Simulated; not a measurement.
# Cu4S6Sn2, r2SCAN: a self-consistent calculation at fixed positions

Program: an electronic-structure code (development build), plane waves with its own PAW datasets. The cell matches entry 1526187 of the Crystallography Open Database, at 0.988 times its volume per atom.

## Input

Lengths are in Å, energies in eV and positions fractional. Keys for the starting density, mixing and convergence are left out.

```yaml
crystal:
  lattice:
    - [3.31315187, 5.74535294, 0.0]
    - [3.31315187, -5.74535294, 0.0]
    - [2.20388094, 0.0, -6.2617425]
  atoms:
    - { symbol: Cu, position: [0.243, 0.7304, 0.5016] }
    - { symbol: Cu, position: [0.7304, 0.243, 0.0016] }
    - { symbol: Cu, position: [0.3872, 0.5622, 0.0181] }
    - { symbol: Cu, position: [0.5622, 0.3872, 0.5181] }
    - { symbol: S, position: [0.7767, 0.9323, 0.8877] }
    - { symbol: S, position: [0.9323, 0.7767, 0.3877] }
    - { symbol: S, position: [0.5968, 0.121, 0.3821] }
    - { symbol: S, position: [0.121, 0.5968, 0.8821] }
    - { symbol: S, position: [0.4684, 0.2874, 0.8815] }
    - { symbol: S, position: [0.2874, 0.4684, 0.3815] }
    - { symbol: Sn, position: [0.0898, 0.9102, 0.0] }
    - { symbol: Sn, position: [0.9102, 0.0898, 0.5] }
kpoints:
  mp_grid: { grid: [4, 4, 3], shift: [0.5, 0.5, 0.0] }
magnetization:
  spin_polarized: false
scf:
  occupations: { method: gaussian, width: 0.0397 }
  lower_state_search: "off"
hamiltonian:
  pseudopotentials: { kind: paw }
  xc: r2scan
basis:
  ecutwfc: 500
```

## Result

- Free energy: -44041.7317 eV per cell, -3670.1443 eV per atom (its zero depends on the PAW datasets)
- Energy extrapolated to zero smearing: -44041.7317 eV per cell
- Valence electrons: 140
- k-points at the start of the run: 16
- Spin: not polarised

Electrons near each atom are the smooth valence density's integral over a sphere (radii in Å: Cu 1.40, S 1.32, Sn 1.40). The spheres may overlap, only waves up to 11 Å⁻¹ are summed, and the values aren't ionic charges.

| Atom | Electrons |
|---|---|
| Cu 1 | 18.74 |
| Cu 2 | 18.74 |
| Cu 3 | 18.74 |
| Cu 4 | 18.74 |
| S 5 | 5.48 |
| S 6 | 5.48 |
| S 7 | 5.49 |
| S 8 | 5.49 |
| S 9 | 5.56 |
| S 10 | 5.56 |
| Sn 11 | 12.41 |
| Sn 12 | 12.41 |

Long-wave Fourier components of the smooth valence density, as its integral over the cell times exp(-iG·r), in electrons:

| h k l | d, Å | Re | Im |
|---|---|---|---|
| 1 -1 0 | 5.745 | -9.29 | 0.00 |
| 0 1 0 | 5.491 | -12.5 | -4.37 |
| 1 0 0 | 5.491 | -12.5 | -4.37 |
| 0 1 1 | 4.896 | 1.71 | -5.04 |
| 1 0 1 | 4.896 | -1.71 | 5.04 |
| 1 -1 1 | 4.233 | 3.16 | 8.64 |
| 1 -1 -1 | 4.233 | -3.16 | 8.64 |
| 0 1 -1 | 3.636 | -1.72 | -5.58 |
| 1 0 -1 | 3.636 | 1.72 | 5.58 |
| 1 -2 0 | 3.266 | 5.67 | -2.78 |
| 2 -1 0 | 3.266 | 5.67 | 2.78 |
| 0 1 2 | 3.143 | -12.5 | 1.36 |
| 1 0 2 | 3.143 | -12.5 | 1.36 |
| 0 0 2 | 3.131 | 77.3 | 9.54 |

This state isn't known to be the ground state.
